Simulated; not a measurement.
# Ni3Ti2, r2SCAN with spin-orbit coupling: a self-consistent calculation at fixed positions

Program: an electronic-structure code (development build), plane waves with its own PAW datasets. The cell is a known structure type with other elements put in, at an estimated volume. It was generated, and needn't be a real material.

## Input

Lengths are in Å, energies in eV and positions fractional. Keys for the starting density, mixing and convergence are left out.

```yaml
crystal:
  lattice:
    - [6.64202, 0.0, 0.0]
    - [0.0, 5.509665, 0.0]
    - [0.0, 0.0, 4.478716]
  atoms:
    - { symbol: Ni, position: [0.5, 0.0, 0.0], spin: 2, spin_axis: [0.0, 0.0, 1.0] }
    - { symbol: Ti, position: [0.5, 0.5, 0.5], spin: 1, spin_axis: [0.0, 0.0, 1.0] }
    - { symbol: Ni, position: [0.0, 0.0, 0.5], spin: 2, spin_axis: [0.0, 0.0, 1.0] }
    - { symbol: Ti, position: [0.5, 0.0, 0.5], spin: 1, spin_axis: [0.0, 0.0, 1.0] }
    - { symbol: Ni, position: [0.0, 0.0, 0.0], spin: 2, spin_axis: [0.0, 0.0, 1.0] }
kpoints:
  mp_grid: { grid: [3, 3, 4], shift: [0.5, 0.0, 0.0] }
magnetization:
  noncollinear: true
  spin_orbit: true
scf:
  occupations: { method: fermi_dirac }
hamiltonian:
  pseudopotentials: { kind: paw_fr }
  xc: r2scan
basis:
  ecutwfc: 500
```

## Result

- Free energy: -22528.0684 eV per cell, -4505.6137 eV per atom (its zero depends on the PAW datasets)
- Energy extrapolated to zero smearing: -22527.9810 eV per cell
- Valence electrons: 78
- k-points at the start of the run: 12
- Spin: spinor wavefunctions
- Total spin moment of the cell: about (0.0, 0.0, 5.0) μB

Electrons near each atom are the smooth valence density's integral over a sphere (radii in Å: Ni 1.38, Ti 1.40). The spheres may overlap, only waves up to 11 Å⁻¹ are summed, and the values aren't ionic charges. The spin moments are the program's own, under a smooth weight round each atom that overlaps its neighbours', so an atom can show some of a neighbour's spin and they needn't add up to the total.

| Atom | Electrons | Spin moment (x, y, z), μB |
|---|---|---|
| Ni 1 | 17.44 | 0.00, 0.00, 0.01 |
| Ti 2 | 10.46 | 0.00, 0.00, 1.44 |
| Ni 3 | 17.21 | 0.00, 0.00, 1.04 |
| Ti 4 | 10.89 | 0.00, 0.00, 0.61 |
| Ni 5 | 17.14 | 0.00, 0.00, 1.09 |

Long-wave Fourier components of the smooth valence density, as its integral over the cell times exp(-iG·r), in electrons:

| h k l | d, Å | Re | Im |
|---|---|---|---|
| 1 0 0 | 6.642 | -4.32 | 0.00 |
| 0 1 0 | 5.510 | 49.3 | 0.00 |
| 0 0 1 | 4.479 | -2.58 | 0.00 |
| 1 1 0 | 4.241 | 15.2 | 0.00 |
| 1 -1 0 | 4.241 | 15.2 | 0.00 |
| 1 0 1 | 3.713 | 1.78 | 0.00 |
| 1 0 -1 | 3.713 | 1.78 | 0.00 |
| 0 1 1 | 3.475 | 14.5 | 0.00 |
| 0 1 -1 | 3.475 | 14.5 | 0.00 |
| 2 0 0 | 3.321 | 58.2 | 0.00 |
| 1 1 1 | 3.079 | -13.8 | 0.00 |
| 1 1 -1 | 3.079 | -13.8 | 0.00 |
| 1 -1 1 | 3.079 | -13.8 | 0.00 |
| 1 -1 -1 | 3.079 | -13.8 | 0.00 |

This state isn't known to be the ground state.
